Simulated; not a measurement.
# Sr2Ru2O4, PBE with spin-orbit coupling: a self-consistent calculation at fixed positions

Program: an electronic-structure code (development build), plane waves with its own PAW datasets. The cell is a known structure type with other elements put in, at an estimated volume. It was generated, and needn't be a real material.

## Input

Lengths are in Å, energies in eV and positions fractional. Keys for the starting density, mixing and convergence are left out.

```yaml
crystal:
  lattice:
    - [3.602538, 0.0, 0.0]
    - [1.801269, -8.230205, 0.0]
    - [0.0, 0.0, -3.938547]
  atoms:
    - { symbol: Sr, position: [0.331, 0.338, 0.75] }
    - { symbol: Sr, position: [0.669, 0.662, 0.25] }
    - { symbol: Ru, position: [0.061, 0.878, 0.75], spin: 2, spin_axis: [1.0, 0.0, 0.0] }
    - { symbol: Ru, position: [0.939, 0.122, 0.25], spin: 2, spin_axis: [1.0, 0.0, 0.0] }
    - { symbol: O, position: [0.945, 0.11, 0.75] }
    - { symbol: O, position: [0.055, 0.89, 0.25] }
    - { symbol: O, position: [0.181, 0.638, 0.75] }
    - { symbol: O, position: [0.819, 0.362, 0.25] }
kpoints:
  mp_grid: { grid: [5, 3, 5], shift: [0.5, 0.5, 0.0] }
magnetization:
  noncollinear: true
  spin_orbit: true
scf:
  occupations: { method: gaussian, width: 0.2459 }
hamiltonian:
  pseudopotentials: { kind: paw_fr }
  xc: pbe
basis:
  ecutwfc: 420
```

## Result

- Free energy: -21121.5715 eV per cell, -2640.1964 eV per atom (its zero depends on the PAW datasets)
- Energy extrapolated to zero smearing: -21121.4881 eV per cell
- Valence electrons: 76
- k-points at the start of the run: 24
- Spin: spinor wavefunctions
- Total spin moment of the cell: about (2.2, 0.3, 0.0) μB

Electrons near each atom are the smooth valence density's integral over a sphere (radii in Å: Sr 1.40, Ru 1.40, O 0.95). The spheres may overlap, only waves up to 11 Å⁻¹ are summed, and the values aren't ionic charges. The spin moments are the program's own, under a smooth weight round each atom that overlaps its neighbours', so an atom can show some of a neighbour's spin and they needn't add up to the total.

| Atom | Electrons | Spin moment (x, y, z), μB |
|---|---|---|
| Sr 1 | 8.14 | 0.00, 0.00, 0.00 |
| Sr 2 | 8.14 | 0.00, 0.00, 0.00 |
| Ru 3 | 15.71 | 0.78, 0.10, 0.00 |
| Ru 4 | 15.71 | 0.78, 0.10, 0.00 |
| O 5 | 5.82 | 0.26, 0.03, 0.00 |
| O 6 | 5.82 | 0.26, 0.03, 0.00 |
| O 7 | 5.68 | 0.13, 0.02, 0.00 |
| O 8 | 5.68 | 0.13, 0.02, 0.00 |

Long-wave Fourier components of the smooth valence density, as its integral over the cell times exp(-iG·r), in electrons:

| h k l | d, Å | Re | Im |
|---|---|---|---|
| 0 1 0 | 8.230 | 13.5 | 0.00 |
| 0 2 0 | 4.115 | -4.61 | 0.00 |
| 0 1 1 | 3.553 | -7.22 | 0.00 |
| 0 1 -1 | 3.553 | 7.22 | 0.00 |
| 1 0 0 | 3.519 | 27.7 | 0.00 |
| 1 1 0 | 3.519 | 27.7 | 0.00 |
| 1 2 0 | 3.011 | 12.9 | 0.00 |
| 1 -1 0 | 3.011 | 12.9 | 0.00 |
| 0 2 1 | 2.845 | -9.19 | 0.00 |
| 0 2 -1 | 2.845 | 9.19 | 0.00 |
| 0 3 0 | 2.743 | -0.41 | 0.00 |
| 1 0 1 | 2.624 | 17.8 | 0.00 |
| 1 0 -1 | 2.624 | -17.8 | 0.00 |
| 1 1 1 | 2.624 | -17.8 | 0.00 |

This state isn't known to be the ground state.
